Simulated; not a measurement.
# PtTi, r2SCAN: a self-consistent calculation at fixed positions

Program: an electronic-structure code (development build), plane waves with its own PAW datasets. The cell is a known structure type with other elements put in, then strained and with its atoms displaced. It was generated, and needn't be a real material.

## Input

Lengths are in Å, energies in eV and positions fractional. Keys for the starting density, mixing and convergence are left out.

```yaml
crystal:
  lattice:
    - [3.110591, 0.051896, -0.00783]
    - [0.051896, 3.069294, 0.012576]
    - [-0.00783, 0.012576, 3.190335]
  atoms:
    - { symbol: Pt, position: [0.02524, 0.032278, 0.021328] }
    - { symbol: Ti, position: [0.429777, 0.509645, 0.577454] }
kpoints:
  mp_grid: { grid: [6, 6, 6], shift: [0.5, 0.5, 0.0] }
magnetization:
  spin_polarized: false
scf:
  occupations: { method: fermi_dirac }
  lower_state_search: "off"
hamiltonian:
  pseudopotentials: { kind: paw }
  xc: r2scan
basis:
  ecutwfc: 500
```

## Result

- Free energy: -15042.5693 eV per cell, -7521.2846 eV per atom (its zero depends on the PAW datasets)
- Energy extrapolated to zero smearing: -15042.5262 eV per cell
- Valence electrons: 30
- k-points at the start of the run: 108
- Spin: not polarised

Electrons near each atom are the smooth valence density's integral over a sphere (radii in Å: Pt 1.40, Ti 1.40). The spheres may overlap, only waves up to 11 Å⁻¹ are summed, and the values aren't ionic charges.

| Atom | Electrons |
|---|---|
| Pt 1 | 17.31 |
| Ti 2 | 11.21 |

Long-wave Fourier components of the smooth valence density, as the integral over the cell of the density times exp(-iG·r), in electrons:

| h k l | d, Å | Re | Im |
|---|---|---|---|
| 0 0 1 | 3.190 | 4.67 | 2.08 |
| 1 0 0 | 3.109 | 4.36 | -5.05 |
| 0 1 0 | 3.068 | 3.51 | -1.81 |
| 1 0 -1 | 2.232 | 10.8 | 4.16 |
| 1 1 0 | 2.221 | 12.1 | -0.66 |
| 1 0 1 | 2.221 | 12.6 | -2.42 |
| 0 1 1 | 2.220 | 11.8 | -5.32 |
| 0 1 -1 | 2.202 | 12.3 | 1.71 |
| 1 -1 0 | 2.148 | 11.7 | 2.82 |
| 1 1 1 | 1.825 | 0.43 | -2.06 |
| 1 1 -1 | 1.821 | 2.37 | -4.42 |
| 1 -1 -1 | 1.790 | 2.70 | -2.55 |
| 1 -1 1 | 1.774 | 0.88 | -0.51 |
| 0 0 2 | 1.595 | 5.68 | -3.79 |

This state isn't known to be the ground state.
